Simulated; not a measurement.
# Se8Mg2Ag6, a composed functional: a self-consistent calculation at fixed positions

Program: an electronic-structure code (development build), plane waves with its own PAW datasets. The cell is a known structure type with other elements put in, then strained and with its atoms displaced. It was generated, and needn't be a real material.

## Input

Lengths are in Å, energies in eV and positions fractional. Keys for the starting density, mixing and convergence are left out.

```yaml
crystal:
  lattice:
    - [7.789378, -0.022786, 0.013395]
    - [-0.019737, 6.800391, 0.001426]
    - [0.011113, 0.001366, 6.426665]
  atoms:
    - { symbol: Se, position: [0.47638, 0.332748, 0.110556] }
    - { symbol: Se, position: [0.98041, 0.636093, 0.675392] }
    - { symbol: Se, position: [0.23233, 0.130043, 0.639047] }
    - { symbol: Se, position: [0.266917, 0.855594, 0.124091] }
    - { symbol: Se, position: [0.757016, 0.120859, 0.66714] }
    - { symbol: Se, position: [0.779205, 0.880267, 0.125283] }
    - { symbol: Mg, position: [0.508206, 0.643312, 0.009797] }
    - { symbol: Mg, position: [0.02829, 0.328756, 0.513755] }
    - { symbol: Ag, position: [0.535086, 0.34344, 0.493761] }
    - { symbol: Ag, position: [0.998071, 0.636182, 0.989891] }
    - { symbol: Se, position: [0.477813, 0.662342, 0.660233] }
    - { symbol: Se, position: [0.968255, 0.325075, 0.181965] }
    - { symbol: Ag, position: [0.241625, 0.145921, 0.009087] }
    - { symbol: Ag, position: [0.244582, 0.818623, 0.471034] }
    - { symbol: Ag, position: [0.735129, 0.183627, 0.003005] }
    - { symbol: Ag, position: [0.749748, 0.857546, 0.498665] }
kpoints:
  mp_grid: { grid: [3, 3, 3], shift: [0.5, 0.0, 0.0] }
magnetization:
  spin_polarized: false
scf:
  occupations: { method: fermi_dirac }
  lower_state_search: "off"
hamiltonian:
  pseudopotentials: { kind: paw }
  xc:
    exchange: { pbe: { weight: 1.0, kappa: 0.948, mu: 0.2423 } }
    correlation: pbe
basis:
  ecutwfc: 420
```

## Result

- Free energy: -93376.3318 eV per cell, -5836.0207 eV per atom (its zero depends on the PAW datasets)
- Energy extrapolated to zero smearing: -93376.1397 eV per cell
- Valence electrons: 262
- k-points at the start of the run: 14
- Spin: not polarised

Electrons near each atom are the smooth valence density's integral over a sphere (radii in Å: Se 1.40, Mg 1.40, Ag 1.40). The spheres may overlap, only waves up to 11 Å⁻¹ are summed, and the values aren't ionic charges.

| Atom | Electrons |
|---|---|
| Se 1 | 15.46 |
| Se 2 | 15.69 |
| Se 3 | 15.31 |
| Se 4 | 15.65 |
| Se 5 | 15.73 |
| Se 6 | 15.33 |
| Mg 7 | 9.49 |
| Mg 8 | 9.65 |
| Ag 9 | 18.13 |
| Ag 10 | 18.64 |
| Se 11 | 15.25 |
| Se 12 | 15.35 |
| Ag 13 | 18.62 |
| Ag 14 | 18.39 |
| Ag 15 | 18.72 |
| Ag 16 | 18.51 |

Long-wave Fourier components of the smooth valence density, as its integral over the cell times exp(-iG·r), in electrons:

| h k l | d, Å | Re | Im |
|---|---|---|---|
| 1 0 0 | 7.789 | 3.50 | 3.24 |
| 0 1 0 | 6.800 | 13.9 | -4.01 |
| 0 0 1 | 6.427 | 7.03 | 2.09 |
| 1 -1 0 | 5.138 | -6.36 | -9.99 |
| 1 1 0 | 5.108 | 7.97 | 10.2 |
| 1 0 1 | 4.966 | 6.30 | 0.62 |
| 1 0 -1 | 4.949 | 12.8 | -0.91 |
| 0 1 1 | 4.672 | -7.22 | -17.7 |
| 0 1 -1 | 4.670 | 5.08 | -10.6 |
| 1 -1 1 | 4.017 | -8.43 | -8.13 |
| 1 -1 -1 | 4.009 | -5.90 | -11.3 |
| 1 1 1 | 4.004 | -10.0 | -2.07 |
| 1 1 -1 | 3.994 | -3.52 | 8.22 |
| 2 0 0 | 3.895 | -15.8 | 5.81 |

This state isn't known to be the ground state.
